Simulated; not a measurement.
# Ga4Se8Sr2, PBE: a self-consistent calculation at fixed positions

Program: an electronic-structure code (development build), plane waves with its own PAW datasets. The cell is a known structure type with other elements put in, at an estimated volume. It was generated, and needn't be a real material.

## Input

Lengths are in Å, energies in eV and positions fractional. Keys for the starting density, mixing and convergence are left out.

```yaml
crystal:
  lattice:
    - [3.183824, 5.489498, 0.0]
    - [3.183824, -5.489498, 0.0]
    - [0.0, 0.0, -10.991277]
  atoms:
    - { symbol: Ga, position: [0.2411, 0.7565, 0.0] }
    - { symbol: Ga, position: [0.7589, 0.2435, 0.0] }
    - { symbol: Ga, position: [0.7565, 0.2411, 0.5] }
    - { symbol: Ga, position: [0.2435, 0.7589, 0.5] }
    - { symbol: Se, position: [0.5, 0.0, 0.6739] }
    - { symbol: Se, position: [0.0, 0.5, 0.8261] }
    - { symbol: Se, position: [0.5, 0.0, 0.3261] }
    - { symbol: Se, position: [0.0, 0.5, 0.1739] }
    - { symbol: Se, position: [0.6637, 0.8171, 0.0] }
    - { symbol: Se, position: [0.3363, 0.1829, 0.0] }
    - { symbol: Se, position: [0.8171, 0.6637, 0.5] }
    - { symbol: Se, position: [0.1829, 0.3363, 0.5] }
    - { symbol: Sr, position: [0.5, 0.5, 0.75] }
    - { symbol: Sr, position: [0.5, 0.5, 0.25] }
kpoints:
  mp_grid: { grid: [3, 3, 2], shift: [0.0, 0.0, 0.5] }
magnetization:
  spin_polarized: false
scf:
  occupations: { method: fermi_dirac }
  lower_state_search: "off"
hamiltonian:
  pseudopotentials: { kind: paw }
  xc: pbe
basis:
  ecutwfc: 420
```

## Result

- Free energy: -65987.8537 eV per cell, -4713.4181 eV per atom (its zero depends on the PAW datasets)
- Energy extrapolated to zero smearing: -65987.8537 eV per cell
- Valence electrons: 200
- k-points at the start of the run: 4
- Spin: not polarised

Electrons near each atom are the smooth valence density's integral over a sphere (radii in Å: Ga 1.40, Se 1.40, Sr 1.40). The spheres may overlap, only waves up to 11 Å⁻¹ are summed, and the values aren't ionic charges.

| Atom | Electrons |
|---|---|
| Ga 1 | 12.05 |
| Ga 2 | 12.05 |
| Ga 3 | 12.05 |
| Ga 4 | 12.05 |
| Se 5 | 15.00 |
| Se 6 | 15.00 |
| Se 7 | 15.00 |
| Se 8 | 15.00 |
| Se 9 | 15.01 |
| Se 10 | 15.01 |
| Se 11 | 15.01 |
| Se 12 | 15.01 |
| Sr 13 | 7.96 |
| Sr 14 | 7.96 |

Long-wave Fourier components of the smooth valence density, as the integral over the cell of the density times exp(-iG·r), in electrons:

| h k l | d, Å | Re | Im |
|---|---|---|---|
| 0 1 0 | 5.508 | -15.7 | 0.00 |
| 1 0 0 | 5.508 | -15.7 | 0.00 |
| 0 0 2 | 5.496 | 54.3 | 0.00 |
| 1 -1 0 | 5.489 | -54.4 | 0.00 |
| 0 1 1 | 4.925 | -0.20 | 0.00 |
| 0 1 -1 | 4.925 | -0.20 | 0.00 |
| 1 0 1 | 4.925 | 0.20 | 0.00 |
| 1 0 -1 | 4.925 | 0.20 | 0.00 |
| 0 1 2 | 3.890 | 11.1 | 0.00 |
| 0 1 -2 | 3.890 | 11.1 | 0.00 |
| 1 0 2 | 3.890 | 11.1 | 0.00 |
| 1 0 -2 | 3.890 | 11.1 | 0.00 |
| 1 -1 2 | 3.884 | 5.17 | 0.00 |
| 1 -1 -2 | 3.884 | 5.17 | 0.00 |

This state isn't known to be the ground state.
